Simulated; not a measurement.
# O8P2In2, a composed functional: a self-consistent calculation at fixed positions

Program: an electronic-structure code (development build), plane waves with its own PAW datasets. The cell is disordered. It was generated, and needn't be a real material.

## Input

Lengths are in Å, energies in eV and positions fractional. Keys for the starting density, mixing and convergence are left out.

```yaml
crystal:
  lattice:
    - [5.129076, 0.447488, 0.455261]
    - [-0.780088, 6.52311, 0.41198]
    - [1.081264, 0.071854, 4.702934]
  atoms:
    - { symbol: O, position: [0.181572, 0.527417, 0.688193] }
    - { symbol: O, position: [0.755919, 0.776952, 0.438131] }
    - { symbol: O, position: [0.488344, 0.053006, 0.617604] }
    - { symbol: O, position: [0.038197, 0.853204, 0.871204] }
    - { symbol: P, position: [0.711552, 0.565053, 0.918175] }
    - { symbol: P, position: [0.07737, 0.200595, 0.892742] }
    - { symbol: In, position: [0.559424, 0.978876, 0.096552] }
    - { symbol: In, position: [0.130049, 0.550865, 0.204101] }
    - { symbol: O, position: [0.412451, 0.757153, 0.748283] }
    - { symbol: O, position: [0.766477, 0.28123, 0.6446] }
    - { symbol: O, position: [0.34829, 0.269092, 0.415207] }
    - { symbol: O, position: [0.935755, 0.012194, 0.558257] }
kpoints:
  mp_grid: { grid: [4, 3, 4], shift: [0.0, 0.0, 0.5] }
magnetization:
  spin_polarized: false
scf:
  occupations: { method: fermi_dirac, width: 0.0834 }
  lower_state_search: "off"
hamiltonian:
  pseudopotentials: { kind: paw }
  xc:
    exchange: { pbe: { weight: 1.0, kappa: 0.807, mu: 0.113 } }
    correlation: pbe
basis:
  ecutwfc: 420
```

## Result

- Free energy: -16924.4711 eV per cell, -1410.3726 eV per atom (its zero depends on the PAW datasets)
- Energy extrapolated to zero smearing: -16924.3705 eV per cell
- Valence electrons: 84
- k-points at the start of the run: 24
- Spin: not polarised

Electrons near each atom are the smooth valence density's integral over a sphere (radii in Å: O 0.95, P 1.39, In 1.40). The spheres may overlap, only waves up to 11 Å⁻¹ are summed, and the values aren't ionic charges.

| Atom | Electrons |
|---|---|
| O 1 | 5.37 |
| O 2 | 5.29 |
| O 3 | 5.28 |
| O 4 | 5.31 |
| P 5 | 3.89 |
| P 6 | 3.92 |
| In 7 | 11.18 |
| In 8 | 11.24 |
| O 9 | 5.28 |
| O 10 | 5.28 |
| O 11 | 5.30 |
| O 12 | 5.23 |

Long-wave Fourier components of the smooth valence density, as the integral over the cell of the density times exp(-iG·r), in electrons:

| h k l | d, Å | Re | Im |
|---|---|---|---|
| 0 1 0 | 6.568 | 6.21 | 6.02 |
| 1 0 0 | 4.910 | -0.32 | -2.95 |
| 0 0 1 | 4.581 | -3.94 | 6.88 |
| 1 0 1 | 4.034 | -1.84 | -1.37 |
| 1 -1 0 | 4.018 | -12.0 | 10.3 |
| 0 1 1 | 3.868 | -0.07 | 11.9 |
| 1 1 0 | 3.853 | -12.2 | 14.8 |
| 0 1 -1 | 3.655 | -0.30 | 2.99 |
| 1 1 1 | 3.464 | 8.39 | 12.7 |
| 1 -1 1 | 3.411 | -7.54 | 0.53 |
| 0 2 0 | 3.284 | 7.70 | -1.02 |
| 1 0 -1 | 2.926 | 1.16 | -3.41 |
| 1 -2 0 | 2.787 | 8.00 | -4.01 |
| 0 2 1 | 2.749 | 5.67 | -4.93 |

This state isn't known to be the ground state.
